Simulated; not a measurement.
# As8Ca4Zn8, r2SCAN: a self-consistent calculation at fixed positions

Program: an electronic-structure code (development build), plane waves with its own PAW datasets. The cell is a slab in vacuum. It was generated, and needn't be a real material.

## Input

Lengths are in Å, energies in eV and positions fractional. Keys for the starting density, mixing and convergence are left out.

```yaml
crystal:
  lattice:
    - [4.26109, 0.0, 0.0]
    - [1.670608, 14.122381, 0.0]
    - [0.0, 0.0, 23.08579644]
  atoms:
    - { symbol: As, position: [0.540878, 0.874001, 0.38102984] }
    - { symbol: As, position: [0.334427, 0.328293, 0.45695158] }
    - { symbol: As, position: [0.084019, 0.804865, 0.53420356] }
    - { symbol: As, position: [0.880193, 0.250188, 0.6145829] }
    - { symbol: As, position: [0.16666, 0.603363, 0.39058558] }
    - { symbol: As, position: [0.942858, 0.065286, 0.46460874] }
    - { symbol: As, position: [0.699625, 0.53965, 0.54591309] }
    - { symbol: As, position: [0.493242, 0.996683, 0.61803768] }
    - { symbol: Ca, position: [0.892185, 0.234207, 0.37912567] }
    - { symbol: Ca, position: [0.634785, 0.691303, 0.46252405] }
    - { symbol: Ca, position: [0.38289, 0.155473, 0.53213256] }
    - { symbol: Ca, position: [0.206463, 0.634394, 0.60841472] }
    - { symbol: Zn, position: [0.535611, 0.041026, 0.40896563] }
    - { symbol: Zn, position: [0.262011, 0.495079, 0.48404701] }
    - { symbol: Zn, position: [0.986, 0.966975, 0.56232858] }
    - { symbol: Zn, position: [0.80006, 0.436291, 0.63180824] }
    - { symbol: Zn, position: [0.306637, 0.43402, 0.36819176] }
    - { symbol: Zn, position: [0.066672, 0.885072, 0.43667794] }
    - { symbol: Zn, position: [0.800324, 0.365904, 0.50501472] }
    - { symbol: Zn, position: [0.567518, 0.835141, 0.58604082] }
kpoints:
  mp_grid: { grid: [4, 2, 1], shift: [0.5, 0.0, 0.0] }
magnetization:
  spin_polarized: false
scf:
  occupations: { method: fermi_dirac, width: 0.063 }
  lower_state_search: "off"
hamiltonian:
  pseudopotentials: { kind: paw }
  xc: r2scan
efield:
  axis: 3
  dipole_correction: true
basis:
  ecutwfc: 500
```

## Result

- Free energy: -72811.9505 eV per cell, -3640.5975 eV per atom (its zero depends on the PAW datasets)
- Energy extrapolated to zero smearing: -72811.8726 eV per cell
- Valence electrons: 256
- k-points at the start of the run: 4
- Spin: not polarised

Electrons near each atom are the smooth valence density's integral over a sphere (radii in Å: As 1.40, Ca 1.40, Zn 1.40). The spheres may overlap, only waves up to 11 Å⁻¹ are summed, and the values aren't ionic charges.

| Atom | Electrons |
|---|---|
| As 1 | 14.03 |
| As 2 | 14.31 |
| As 3 | 14.31 |
| As 4 | 13.74 |
| As 5 | 13.95 |
| As 6 | 14.30 |
| As 7 | 14.27 |
| As 8 | 14.06 |
| Ca 9 | 8.30 |
| Ca 10 | 8.41 |
| Ca 11 | 8.43 |
| Ca 12 | 8.38 |
| Zn 13 | 11.37 |
| Zn 14 | 11.29 |
| Zn 15 | 11.38 |
| Zn 16 | 11.01 |
| Zn 17 | 11.08 |
| Zn 18 | 11.33 |
| Zn 19 | 11.23 |
| Zn 20 | 11.33 |

Long-wave Fourier components of the smooth valence density, as its integral over the cell times exp(-iG·r), in electrons:

| h k l | d, Å | Re | Im |
|---|---|---|---|
| 0 0 1 | 23.086 | -218 | -1.66 |
| 0 1 0 | 14.122 | 3.77 | 1.16 |
| 0 1 1 | 12.047 | -2.09 | 0.21 |
| 0 1 -1 | 12.047 | -6.05 | -4.64 |
| 0 0 2 | 11.543 | 125 | 2.41 |
| 0 1 2 | 8.937 | 3.07 | 0.58 |
| 0 1 -2 | 8.937 | 3.57 | 6.75 |
| 0 0 3 | 7.695 | -24.0 | -2.10 |
| 0 2 0 | 7.061 | 28.8 | 28.3 |
| 0 1 3 | 6.757 | -4.72 | -0.64 |
| 0 1 -3 | 6.757 | 8.01 | -3.37 |
| 0 2 1 | 6.752 | -23.3 | -23.5 |
| 0 2 -1 | 6.752 | -23.7 | -22.3 |
| 0 2 2 | 6.024 | 11.5 | 12.3 |

This state isn't known to be the ground state.
